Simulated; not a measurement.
# Zr2Ti2AsTe, PBE: a self-consistent calculation at fixed positions

Program: an electronic-structure code (development build), plane waves with its own PAW datasets. The cell is a crystal's, with a point defect. It was generated, and needn't be a real material.

## Input

Lengths are in Å, energies in eV and positions fractional. Keys for the starting density, mixing and convergence are left out.

```yaml
crystal:
  lattice:
    - [-0.084501, 3.873927, 0.050647]
    - [3.884474, -0.084501, 0.083973]
    - [1.736128, 1.795883, -7.688209]
  atoms:
    - { symbol: Zr, position: [0.330863, 0.283593, 0.368929] }
    - { symbol: Zr, position: [0.659295, 0.656903, 0.659261] }
    - { symbol: Ti, position: [0.439221, 0.043702, 0.03315] }
    - { symbol: Ti, position: [0.007105, 0.486876, 0.979714] }
    - { symbol: As, position: [0.164545, 0.148186, 0.769672] }
    - { symbol: Te, position: [0.863117, 0.814106, 0.277868] }
kpoints:
  mp_grid: { grid: [5, 5, 3], shift: [0.0, 0.5, 0.5] }
magnetization:
  spin_polarized: false
scf:
  occupations: { method: fermi_dirac }
  lower_state_search: "off"
hamiltonian:
  pseudopotentials: { kind: paw }
  xc: pbe
basis:
  ecutwfc: 420
```

## Result

- Free energy: -25205.9930 eV per cell, -4200.9988 eV per atom (its zero depends on the PAW datasets)
- Energy extrapolated to zero smearing: -25205.9033 eV per cell
- Valence electrons: 79
- k-points at the start of the run: 38
- Spin: not polarised

Electrons near each atom are the smooth valence density's integral over a sphere (radii in Å: Zr 1.40, Ti 1.40, As 1.40, Te 1.40). The spheres may overlap, only waves up to 11 Å⁻¹ are summed, and the values aren't ionic charges.

| Atom | Electrons |
|---|---|
| Zr 1 | 10.14 |
| Zr 2 | 10.01 |
| Ti 3 | 11.17 |
| Ti 4 | 11.19 |
| As 5 | 14.45 |
| Te 6 | 14.47 |

Long-wave Fourier components of the smooth valence density, as its integral over the cell times exp(-iG·r), in electrons:

| h k l | d, Å | Re | Im |
|---|---|---|---|
| 0 0 1 | 7.748 | 7.96 | -0.15 |
| 0 0 2 | 3.874 | -9.12 | 6.09 |
| 0 1 0 | 3.802 | 5.14 | -3.19 |
| 1 0 0 | 3.779 | 5.95 | -5.36 |
| 1 0 1 | 3.731 | 12.1 | -4.45 |
| 0 1 1 | 3.725 | 11.1 | -6.90 |
| 0 1 -1 | 3.169 | -5.47 | -1.85 |
| 1 0 -1 | 3.139 | -3.16 | -5.55 |
| 1 0 2 | 3.058 | 0.03 | 5.25 |
| 0 1 2 | 3.039 | 0.15 | -4.62 |
| 1 -1 0 | 2.803 | 16.4 | -8.71 |
| 1 1 1 | 2.681 | 13.2 | -1.42 |
| 1 -1 1 | 2.646 | -21.2 | 0.46 |
| 1 -1 -1 | 2.626 | -14.0 | -3.93 |

This state isn't known to be the ground state.
